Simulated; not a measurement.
# SO2Ta2, HSE06: a self-consistent calculation at fixed positions

Program: an electronic-structure code (development build), plane waves with its own PAW datasets. The cell is a known structure type with other elements put in, then strained and with its atoms displaced. It was generated, and needn't be a real material.

## Input

Lengths are in Å, energies in eV and positions fractional. Keys for the starting density, mixing and convergence are left out.

```yaml
crystal:
  lattice:
    - [3.481435, -0.004567, -0.018525]
    - [-1.744672, 3.074514, 0.007196]
    - [-0.032784, -0.004223, 6.313896]
  atoms:
    - { symbol: S, position: [0.036435, 0.021944, 0.993619] }
    - { symbol: O, position: [0.32643, 0.61475, 0.632328] }
    - { symbol: O, position: [0.623011, 0.260439, 0.34176] }
    - { symbol: Ta, position: [0.341952, 0.638617, 0.284848] }
    - { symbol: Ta, position: [0.745832, 0.342044, 0.714493] }
kpoints:
  mp_grid: { grid: [4, 4, 2], shift: [0, 0, 0] }
magnetization:
  spin_polarized: false
scf:
  occupations: { method: fermi_dirac }
hamiltonian:
  pseudopotentials: { kind: paw }
  xc: hse06
basis:
  ecutwfc: 420
```

## Result

The hybrid ran on the mesh above. Its free energy and density were then corrected to a 6×6×3 mesh, by adding the change that a PBE run showed between the two meshes.

- Free energy: -21902.9550 eV per cell, -4380.5910 eV per atom (its zero depends on the PAW datasets)
- Valence electrons: 44
- k-points at the start of the run: 20
- Spin: not polarised

Electrons near each atom are the smooth valence density's integral over a sphere (radii in Å: S 1.32, O 0.95, Ta 1.40). The spheres may overlap, only waves up to 11 Å⁻¹ are summed, and the values aren't ionic charges.

| Atom | Electrons |
|---|---|
| S 1 | 5.55 |
| O 2 | 5.91 |
| O 3 | 5.87 |
| Ta 4 | 11.39 |
| Ta 5 | 11.45 |

Long-wave Fourier components of the smooth valence density, as its integral over the cell times exp(-iG·r), in electrons:

| h k l | d, Å | Re | Im |
|---|---|---|---|
| 0 0 1 | 6.314 | -6.61 | -0.37 |
| 0 0 2 | 3.157 | -11.8 | -0.18 |
| 0 1 0 | 3.072 | -8.85 | -2.36 |
| 1 -1 0 | 3.032 | -8.52 | 3.27 |
| 1 0 0 | 3.026 | -6.33 | -0.32 |
| 0 1 -1 | 2.764 | 2.42 | 1.63 |
| 0 1 1 | 2.761 | 9.53 | -1.30 |
| 1 -1 -1 | 2.743 | 2.81 | -0.29 |
| 1 0 -1 | 2.739 | 11.0 | -3.99 |
| 1 -1 1 | 2.724 | 8.54 | -3.00 |
| 1 0 1 | 2.718 | 0.56 | 4.34 |
| 0 1 -2 | 2.203 | 3.59 | -1.04 |
| 0 1 2 | 2.200 | 8.48 | 3.61 |
| 1 -1 -2 | 2.196 | 3.42 | -0.69 |

This state isn't known to be the ground state.
